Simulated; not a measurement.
# Bi2Ge2I2, a composed functional: a self-consistent calculation at fixed positions

Program: an electronic-structure code (development build), plane waves with its own PAW datasets. The cell is a known structure type with other elements put in, at an estimated volume. It was generated, and needn't be a real material.

## Input

Lengths are in Å, energies in eV and positions fractional. Keys for the starting density, mixing and convergence are left out.

```yaml
crystal:
  lattice:
    - [4.419303, 0.0, 0.0]
    - [0.0, 4.419303, 0.0]
    - [0.0, 0.0, 8.361089]
  atoms:
    - { symbol: Bi, position: [0.25, 0.25, 0.1714] }
    - { symbol: Bi, position: [0.75, 0.75, 0.8286] }
    - { symbol: Ge, position: [0.25, 0.75, 0.0] }
    - { symbol: Ge, position: [0.75, 0.25, 0.0] }
    - { symbol: I, position: [0.25, 0.25, 0.6459] }
    - { symbol: I, position: [0.75, 0.75, 0.3541] }
kpoints:
  mp_grid: { grid: [4, 4, 2], shift: [0.5, 0.5, 0.5] }
magnetization:
  spin_polarized: false
scf:
  occupations: { method: fermi_dirac }
  lower_state_search: "off"
hamiltonian:
  pseudopotentials: { kind: paw }
  xc: { exchange: { slater: 0.7, rpw86: 0.3 }, correlation: pbesol }
basis:
  ecutwfc: 420
```

## Result

- Free energy: -47536.5861 eV per cell, -7922.7644 eV per atom (its zero depends on the PAW datasets)
- Energy extrapolated to zero smearing: -47536.5217 eV per cell
- Valence electrons: 92
- k-points at the start of the run: 3
- Spin: not polarised

Electrons near each atom are the smooth valence density's integral over a sphere (radii in Å: Bi 1.40, Ge 1.40, I 1.40). The spheres may overlap, only waves up to 11 Å⁻¹ are summed, and the values aren't ionic charges.

| Atom | Electrons |
|---|---|
| Bi 1 | 13.02 |
| Bi 2 | 13.02 |
| Ge 3 | 13.13 |
| Ge 4 | 13.13 |
| I 5 | 15.03 |
| I 6 | 15.03 |

Long-wave Fourier components of the smooth valence density, as its integral over the cell times exp(-iG·r), in electrons:

| h k l | d, Å | Re | Im |
|---|---|---|---|
| 0 0 1 | 8.361 | 20.0 | 0.00 |
| 0 0 2 | 4.181 | 4.47 | 0.00 |
| 0 1 1 | 3.907 | 1.92 | 0.00 |
| 0 1 -1 | 3.907 | -1.92 | 0.00 |
| 1 0 1 | 3.907 | 1.92 | 0.00 |
| 1 0 -1 | 3.907 | -1.92 | 0.00 |
| 1 1 0 | 3.125 | -17.5 | 0.00 |
| 1 -1 0 | 3.125 | 17.5 | 0.00 |
| 0 1 2 | 3.037 | -33.0 | 0.00 |
| 0 1 -2 | 3.037 | 33.0 | 0.00 |
| 1 0 2 | 3.037 | -33.0 | 0.00 |
| 1 0 -2 | 3.037 | 33.0 | 0.00 |
| 1 1 1 | 2.927 | 23.7 | 0.00 |
| 1 1 -1 | 2.927 | 23.7 | 0.00 |

This state isn't known to be the ground state.
